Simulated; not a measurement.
# Ta2O7K2Sr, PBE: a self-consistent calculation at fixed positions

Program: an electronic-structure code (development build), plane waves with its own PAW datasets. The cell is strained, with displaced atoms. It was generated, and needn't be a real material.

## Input

Lengths are in Å, energies in eV and positions fractional. Keys for the starting density, mixing and convergence are left out.

```yaml
crystal:
  lattice:
    - [0.001497, 4.047762, 0.004224]
    - [4.027912, 0.001497, 0.026947]
    - [1.941063, 2.013086, -10.897267]
  atoms:
    - { symbol: Ta, position: [0.401918, 0.396435, 0.194122] }
    - { symbol: Ta, position: [0.60989, 0.594085, 0.806273] }
    - { symbol: O, position: [0.681665, 0.6841, 0.64111] }
    - { symbol: O, position: [0.317365, 0.318358, 0.362392] }
    - { symbol: O, position: [0.501325, 0.497579, 0.002819] }
    - { symbol: O, position: [0.078382, 0.587883, 0.829796] }
    - { symbol: O, position: [0.591104, 0.095964, 0.828201] }
    - { symbol: O, position: [0.919502, 0.410091, 0.173162] }
    - { symbol: O, position: [0.417056, 0.912743, 0.172843] }
    - { symbol: K, position: [0.193302, 0.195266, 0.614445] }
    - { symbol: K, position: [0.805128, 0.799971, 0.384645] }
    - { symbol: Sr, position: [0.008026, 0.014097, 0.996956] }
kpoints:
  mp_grid: { grid: [5, 5, 2], shift: [0.0, 0.5, 0.5] }
magnetization:
  spin_polarized: false
scf:
  occupations: { method: fermi_dirac }
  lower_state_search: "off"
hamiltonian:
  pseudopotentials: { kind: paw }
  xc: pbe
basis:
  ecutwfc: 420
```

## Result

- Free energy: -30471.7853 eV per cell, -2539.3154 eV per atom (its zero depends on the PAW datasets)
- Energy extrapolated to zero smearing: -30471.7853 eV per cell
- Valence electrons: 96
- k-points at the start of the run: 25
- Spin: not polarised

Electrons near each atom are the smooth valence density's integral over a sphere (radii in Å: Ta 1.40, O 0.95, K 1.40, Sr 1.40). The spheres may overlap, only waves up to 11 Å⁻¹ are summed, and the values aren't ionic charges.

| Atom | Electrons |
|---|---|
| Ta 1 | 11.89 |
| Ta 2 | 11.97 |
| O 3 | 5.76 |
| O 4 | 5.74 |
| O 5 | 5.73 |
| O 6 | 5.77 |
| O 7 | 5.77 |
| O 8 | 5.76 |
| O 9 | 5.76 |
| K 10 | 7.86 |
| K 11 | 7.86 |
| Sr 12 | 8.03 |

Long-wave Fourier components of the smooth valence density, as the integral over the cell of the density times exp(-iG·r), in electrons:

| h k l | d, Å | Re | Im |
|---|---|---|---|
| 0 0 1 | 10.912 | 14.4 | 0.01 |
| 0 0 2 | 5.456 | -14.9 | 0.35 |
| 1 0 0 | 3.981 | -12.1 | 0.53 |
| 1 0 1 | 3.978 | -13.4 | 0.80 |
| 0 1 0 | 3.970 | -13.0 | -1.25 |
| 0 1 1 | 3.951 | -12.6 | -0.89 |
| 0 0 3 | 3.637 | -7.13 | 0.23 |
| 0 1 -1 | 3.544 | 3.93 | -0.69 |
| 1 0 -1 | 3.540 | 5.05 | -0.48 |
| 1 0 2 | 3.534 | 2.76 | -0.28 |
| 0 1 2 | 3.504 | 3.60 | -0.58 |
| 0 1 -2 | 2.980 | 14.9 | -0.03 |
| 1 0 -2 | 2.971 | 15.2 | -1.53 |
| 1 0 3 | 2.965 | 14.8 | 0.03 |

This state isn't known to be the ground state.
